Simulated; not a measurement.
# Cr2O6Cs2, r2SCAN: a self-consistent calculation at fixed positions

Program: an electronic-structure code (development build), plane waves with its own PAW datasets. The cell is a known structure type with other elements put in, at an estimated volume. It was generated, and needn't be a real material.

## Input

Lengths are in Å, energies in eV and positions fractional. Keys for the starting density, mixing and convergence are left out.

```yaml
crystal:
  lattice:
    - [3.72208904, 0.0, 0.0]
    - [0.0, 3.72208904, 0.0]
    - [0.0, 0.0, 7.44417808]
  atoms:
    - { symbol: Cr, position: [0.0, 0.0, 0.0], spin: -1.46 }
    - { symbol: Cr, position: [0.0, 0.0, 0.5], spin: 1.46 }
    - { symbol: O, position: [0.5, 0.0, 0.0], spin: 0.6 }
    - { symbol: O, position: [0.5, 0.0, 0.5], spin: 0.6 }
    - { symbol: O, position: [0.0, 0.5, 0.0], spin: 0.6 }
    - { symbol: O, position: [0.0, 0.5, 0.5], spin: 0.6 }
    - { symbol: O, position: [0.0, 0.0, 0.25], spin: 0.6 }
    - { symbol: O, position: [0.0, 0.0, 0.75], spin: 0.6 }
    - { symbol: Cs, position: [0.5, 0.5, 0.25], spin: 0.6 }
    - { symbol: Cs, position: [0.5, 0.5, 0.75], spin: 0.6 }
kpoints:
  mp_grid: { grid: [5, 5, 3], shift: [0.5, 0.5, 0.0] }
magnetization:
  spin_polarized: true
scf:
  occupations: { method: fermi_dirac }
hamiltonian:
  pseudopotentials: { kind: paw }
  xc: r2scan
basis:
  ecutwfc: 500
```

## Result

- Free energy: -21545.2501 eV per cell, -2154.5250 eV per atom (its zero depends on the PAW datasets)
- Valence electrons: 82
- Spin: collinear
- Total spin moment of the cell: about 0.0 μB

Electrons near each atom are the smooth valence density's integral over a sphere (radii in Å: Cr 1.40, O 0.95, Cs 1.40). The spheres may overlap, only waves up to 11 Å⁻¹ are summed, and the values aren't ionic charges. The spin moments are the program's own, from other spheres that don't overlap.

| Atom | Electrons | Spin moment, μB |
|---|---|---|
| Cr 1 | 15.22 | -1.11 |
| Cr 2 | 15.22 | 1.11 |
| O 3 | 5.77 | 0.12 |
| O 4 | 5.77 | -0.12 |
| O 5 | 5.77 | 0.12 |
| O 6 | 5.77 | -0.12 |
| O 7 | 5.79 | 0.00 |
| O 8 | 5.79 | 0.00 |
| Cs 9 | 7.00 | 0.00 |
| Cs 10 | 7.00 | 0.00 |

Long-wave Fourier components of the smooth valence density, as its integral over the cell times exp(-iG·r), in electrons:

| h k l | d, Å | Re | Im |
|---|---|---|---|
| 0 0 2 | 3.722 | 21.8 | 0.00 |
| 0 1 0 | 3.722 | 21.9 | 0.00 |
| 1 0 0 | 3.722 | 21.9 | 0.00 |
| 0 1 2 | 2.632 | 12.9 | 0.00 |
| 0 1 -2 | 2.632 | 12.9 | 0.00 |
| 1 0 2 | 2.632 | 12.9 | 0.00 |
| 1 0 -2 | 2.632 | 12.9 | 0.00 |
| 1 1 0 | 2.632 | 13.0 | 0.00 |
| 1 -1 0 | 2.632 | 13.0 | 0.00 |
| 1 1 2 | 2.149 | -7.90 | 0.00 |
| 1 1 -2 | 2.149 | -7.90 | 0.00 |
| 1 -1 2 | 2.149 | -7.90 | 0.00 |
| 1 -1 -2 | 2.149 | -7.90 | 0.00 |
| 0 0 4 | 1.861 | 29.0 | 0.00 |

This state isn't known to be the ground state.
